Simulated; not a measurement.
# ZrP, PBE: a self-consistent calculation at fixed positions

Program: an electronic-structure code (development build), plane waves with its own PAW datasets. The cell matches entry 9008780 of the Crystallography Open Database, at 0.973 times its volume per atom.

## Input

Lengths are in Å, energies in eV and positions fractional. Keys for the starting density, mixing and convergence are left out.

```yaml
crystal:
  lattice:
    - [0.0, 2.610962, 2.610962]
    - [2.610962, 0.0, 2.610962]
    - [2.610962, 2.610962, 0.0]
  atoms:
    - { symbol: Zr, position: [0.0, 0.0, 0.0] }
    - { symbol: P, position: [0.5, 0.5, 0.5] }
kpoints:
  mp_grid: { grid: [6, 6, 6], shift: [0.0, 0.0, 0.0] }
magnetization:
  spin_polarized: false
scf:
  occupations: { method: fermi_dirac }
  lower_state_search: "off"
hamiltonian:
  pseudopotentials: { kind: paw }
  xc: pbe
basis:
  ecutwfc: 420
```

## Result

- Free energy: -4942.2726 eV per cell, -2471.1363 eV per atom (its zero depends on the PAW datasets)
- Energy extrapolated to zero smearing: -4942.2523 eV per cell
- Valence electrons: 17
- k-points at the start of the run: 16
- Spin: not polarised

Electrons near each atom are the smooth valence density's integral over a sphere (radii in Å: Zr 1.40, P 1.39). The spheres may overlap, only waves up to 11 Å⁻¹ are summed, and the values aren't ionic charges.

| Atom | Electrons |
|---|---|
| Zr 1 | 10.17 |
| P 2 | 4.95 |

Long-wave Fourier components of the smooth valence density, as its integral over the cell times exp(-iG·r), in electrons:

| h k l | d, Å | Re | Im |
|---|---|---|---|
| 0 0 1 | 3.015 | 4.08 | 0.00 |
| 0 1 0 | 3.015 | 4.08 | 0.00 |
| 1 0 0 | 3.015 | 4.08 | 0.00 |
| 1 1 1 | 3.015 | 4.08 | 0.00 |
| 0 1 1 | 2.611 | 6.19 | 0.00 |
| 1 0 1 | 2.611 | 6.19 | 0.00 |
| 1 1 0 | 2.611 | 6.19 | 0.00 |
| 1 2 1 | 1.846 | 2.76 | 0.00 |
| 2 1 1 | 1.846 | 2.76 | 0.00 |
| 0 1 -1 | 1.846 | 2.76 | 0.00 |
| 1 0 -1 | 1.846 | 2.76 | 0.00 |
| 1 1 2 | 1.846 | 2.76 | 0.00 |
| 1 -1 0 | 1.846 | 2.76 | 0.00 |
| 0 1 2 | 1.575 | 1.89 | 0.00 |

This state isn't known to be the ground state.
